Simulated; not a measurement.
# Ca4Cd2As4, r2SCAN: a self-consistent calculation at fixed positions

Program: an electronic-structure code (development build), plane waves with its own PAW datasets. The cell is strained, with displaced atoms. It was generated, and needn't be a real material.

## Input

Lengths are in Å, energies in eV and positions fractional. Keys for the starting density, mixing and convergence are left out.

```yaml
crystal:
  lattice:
    - [4.336002, 0.003145, -0.015917]
    - [2.161987, -8.233177, -0.018449]
    - [0.026336, -0.009078, -7.116646]
  atoms:
    - { symbol: Ca, position: [0.294616, 0.408874, 0.428559] }
    - { symbol: Ca, position: [0.703002, 0.612959, 0.940993] }
    - { symbol: Ca, position: [0.448114, 0.06319, 0.789516] }
    - { symbol: Ca, position: [0.510243, 0.942015, 0.28531] }
    - { symbol: Cd, position: [0.104414, 0.817562, 0.605319] }
    - { symbol: Cd, position: [0.918817, 0.184065, 0.125825] }
    - { symbol: As, position: [0.04934, 0.865025, 0.969797] }
    - { symbol: As, position: [0.912701, 0.137651, 0.481273] }
    - { symbol: As, position: [0.353912, 0.344567, 0.964798] }
    - { symbol: As, position: [0.682351, 0.625517, 0.489188] }
kpoints:
  mp_grid: { grid: [4, 3, 3], shift: [0.5, 0.5, 0.0] }
magnetization:
  spin_polarized: false
scf:
  occupations: { method: fermi_dirac }
  lower_state_search: "off"
hamiltonian:
  pseudopotentials: { kind: paw }
  xc: r2scan
basis:
  ecutwfc: 500
```

## Result

- Free energy: -43291.8927 eV per cell, -4329.1893 eV per atom (its zero depends on the PAW datasets)
- Energy extrapolated to zero smearing: -43291.8927 eV per cell
- Valence electrons: 140
- k-points at the start of the run: 18
- Spin: not polarised

Electrons near each atom are the smooth valence density's integral over a sphere (radii in Å: Ca 1.40, Cd 1.40, As 1.40). The spheres may overlap, only waves up to 11 Å⁻¹ are summed, and the values aren't ionic charges.

| Atom | Electrons |
|---|---|
| Ca 1 | 8.38 |
| Ca 2 | 8.35 |
| Ca 3 | 8.53 |
| Ca 4 | 8.44 |
| Cd 5 | 18.81 |
| Cd 6 | 18.83 |
| As 7 | 14.21 |
| As 8 | 14.19 |
| As 9 | 14.13 |
| As 10 | 14.13 |

Long-wave Fourier components of the smooth valence density, as its integral over the cell times exp(-iG·r), in electrons:

| h k l | d, Å | Re | Im |
|---|---|---|---|
| 0 1 0 | 8.235 | 18.3 | -1.24 |
| 0 0 1 | 7.117 | -1.52 | 0.68 |
| 0 1 1 | 5.391 | -17.0 | -17.1 |
| 0 1 -1 | 5.378 | 21.0 | -16.4 |
| 1 0 0 | 4.195 | 18.6 | 0.23 |
| 1 1 0 | 4.191 | 22.2 | -0.76 |
| 0 2 0 | 4.117 | -15.3 | -1.49 |
| 1 1 1 | 3.624 | -16.4 | 7.27 |
| 1 0 1 | 3.624 | 10.9 | -7.31 |
| 1 0 -1 | 3.603 | -13.7 | -3.53 |
| 1 1 -1 | 3.599 | 9.17 | 8.67 |
| 0 2 1 | 3.568 | -12.3 | 12.9 |
| 0 2 -1 | 3.560 | 3.46 | 14.8 |
| 0 0 2 | 3.558 | 43.5 | -1.13 |

This state isn't known to be the ground state.
